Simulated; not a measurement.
# V4Cl4O4, PBE +U: a self-consistent calculation at fixed positions

Program: an electronic-structure code (development build), plane waves with its own PAW datasets. The cell is a slab in vacuum. It was generated, and needn't be a real material.

## Input

Lengths are in Å, energies in eV and positions fractional. Keys for the starting density, mixing and convergence are left out.

```yaml
crystal:
  lattice:
    - [3.928898, 0.0, 0.0]
    - [-0.443566, 8.395891, 0.0]
    - [0.0, 0.0, 15.667043]
  atoms:
    - { symbol: V, position: [0.008582, 0.984136, 0.168414], spin: 2.0 }
    - { symbol: V, position: [0.974387, 0.840786, 0.353861], spin: 2.0 }
    - { symbol: V, position: [0.493141, 0.86951, 0.021625], spin: 2.0 }
    - { symbol: V, position: [0.478869, 0.719133, 0.223143], spin: 2.0 }
    - { symbol: Cl, position: [0.015506, 0.240492, 0.114015], spin: 0.0 }
    - { symbol: Cl, position: [0.006251, 0.104061, 0.297241], spin: 0.0 }
    - { symbol: Cl, position: [0.48978, 0.6071, 0.079752], spin: 0.0 }
    - { symbol: Cl, position: [0.489061, 0.470347, 0.262637], spin: 0.0 }
    - { symbol: O, position: [0.022291, 0.933693, 0.04161], spin: 0.0 }
    - { symbol: O, position: [0.015676, 0.785346, 0.234404], spin: 0.0 }
    - { symbol: O, position: [0.486666, 0.941223, 0.153672], spin: 0.0 }
    - { symbol: O, position: [0.494157, 0.798828, 0.343743], spin: 0.0 }
kpoints:
  mp_grid: { grid: [5, 2, 1], shift: [0.5, 0.5, 0.0] }
magnetization:
  spin_polarized: true
scf:
  occupations: { method: fermi_dirac }
hamiltonian:
  pseudopotentials: { kind: paw }
  xc: pbe
  hubbard:
    projectors: all-electron-ortho-atomic
    sites: [{ species: V, l: d, u: 6.22, j: 0.94 }]
basis:
  ecutwfc: 420
```

## Result

- Free energy: -18232.8782 eV per cell, -1519.4065 eV per atom (its zero depends on the PAW datasets)
- Energy extrapolated to zero smearing: -18232.8488 eV per cell
- Valence electrons: 104
- k-points at the start of the run: 5
- Spin: collinear
- Total spin moment of the cell: about 8.0 μB

Electrons near each atom are the smooth valence density's integral over a sphere (radii in Å: V 1.40, Cl 1.28, O 0.95). The spheres may overlap, only waves up to 11 Å⁻¹ are summed, and the values aren't ionic charges. The spin moments are the program's own, from other spheres that don't overlap.

| Atom | Electrons | Spin moment, μB |
|---|---|---|
| V 1 | 12.70 | 1.45 |
| V 2 | 12.26 | 1.52 |
| V 3 | 11.94 | 1.84 |
| V 4 | 12.52 | 1.47 |
| Cl 5 | 6.20 | -0.09 |
| Cl 6 | 6.30 | -0.02 |
| Cl 7 | 6.25 | -0.04 |
| Cl 8 | 6.28 | -0.01 |
| O 9 | 5.64 | -0.24 |
| O 10 | 5.84 | 0.01 |
| O 11 | 5.75 | 0.00 |
| O 12 | 5.73 | -0.03 |

Long-wave Fourier components of the smooth valence density, as its integral over the cell times exp(-iG·r), in electrons:

| h k l | d, Å | Re | Im |
|---|---|---|---|
| 0 0 1 | 15.667 | 28.4 | -74.0 |
| 0 1 0 | 8.396 | 31.9 | 39.6 |
| 0 0 2 | 7.833 | -21.3 | -17.3 |
| 0 1 1 | 7.400 | 38.5 | -13.2 |
| 0 1 -1 | 7.400 | -15.0 | 24.8 |
| 0 1 2 | 5.728 | -1.47 | -12.7 |
| 0 1 -2 | 5.728 | 5.66 | -0.54 |
| 0 0 3 | 5.222 | 9.48 | -1.09 |
| 0 1 3 | 4.434 | 0.85 | 3.75 |
| 0 1 -3 | 4.434 | 6.49 | 21.2 |
| 0 2 0 | 4.198 | -3.73 | 21.4 |
| 0 2 1 | 4.055 | 18.6 | 10.4 |
| 0 2 -1 | 4.055 | -0.87 | 0.63 |
| 1 0 0 | 3.923 | -0.25 | -3.82 |

This state isn't known to be the ground state.
